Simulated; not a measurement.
# Ag2I2, HSE06: a self-consistent calculation at fixed positions

Program: an electronic-structure code (development build), plane waves with its own PAW datasets. The cell matches entry 9008859 of the Crystallography Open Database, at 1.020 times its volume per atom.

## Input

Lengths are in Å, energies in eV and positions fractional. Keys for the starting density, mixing and convergence are left out.

```yaml
crystal:
  lattice:
    - [4.61033842, 0.0, 0.0]
    - [-2.30516921, 3.99267387, 0.0]
    - [0.0, 0.0, 7.54364108]
  atoms:
    - { symbol: Ag, position: [0.33333, 0.66667, 0.0] }
    - { symbol: Ag, position: [0.66666, 0.33333, 0.5] }
    - { symbol: I, position: [0.33333, 0.66667, 0.385] }
    - { symbol: I, position: [0.66666, 0.33333, 0.885] }
kpoints:
  mp_grid: { grid: [3, 3, 1], shift: [0, 0, 0] }
magnetization:
  spin_polarized: false
scf:
  occupations: { method: fermi_dirac }
hamiltonian:
  pseudopotentials: { kind: paw }
  xc: hse06
basis:
  ecutwfc: 420
```

## Result

The hybrid ran on the mesh above. Its free energy and density were then corrected to a 5×5×3 mesh, by adding the change that a PBE run showed between the two meshes.

- Free energy: -30224.3316 eV per cell, -7556.0829 eV per atom (its zero depends on the PAW datasets)
- Valence electrons: 72
- k-points at the start of the run: 3
- Spin: not polarised

Electrons near each atom are the smooth valence density's integral over a sphere (radii in Å: Ag 1.40, I 1.40). The spheres may overlap, only waves up to 11 Å⁻¹ are summed, and the values aren't ionic charges.

| Atom | Electrons |
|---|---|
| Ag 1 | 18.00 |
| Ag 2 | 18.00 |
| I 3 | 15.16 |
| I 4 | 15.16 |

Long-wave Fourier components of the smooth valence density, as its integral over the cell times exp(-iG·r), in electrons:

| h k l | d, Å | Re | Im |
|---|---|---|---|
| 0 1 0 | 3.993 | -27.3 | 0.00 |
| 1 0 0 | 3.993 | -27.3 | 0.00 |
| 1 -1 0 | 3.993 | -27.3 | 0.00 |
| 0 0 2 | 3.772 | 32.0 | 23.8 |
| 0 1 1 | 3.529 | 13.1 | 9.39 |
| 0 1 -1 | 3.529 | -13.1 | 9.39 |
| 1 0 1 | 3.529 | -13.1 | -9.39 |
| 1 0 -1 | 3.529 | 13.1 | -9.39 |
| 1 -1 1 | 3.529 | 13.1 | 9.39 |
| 1 -1 -1 | 3.529 | -13.1 | 9.39 |
| 0 1 2 | 2.742 | -13.0 | -9.22 |
| 0 1 -2 | 2.742 | -13.0 | 9.22 |
| 1 0 2 | 2.742 | -13.0 | -9.22 |
| 1 0 -2 | 2.742 | -13.0 | 9.22 |

This state isn't known to be the ground state.
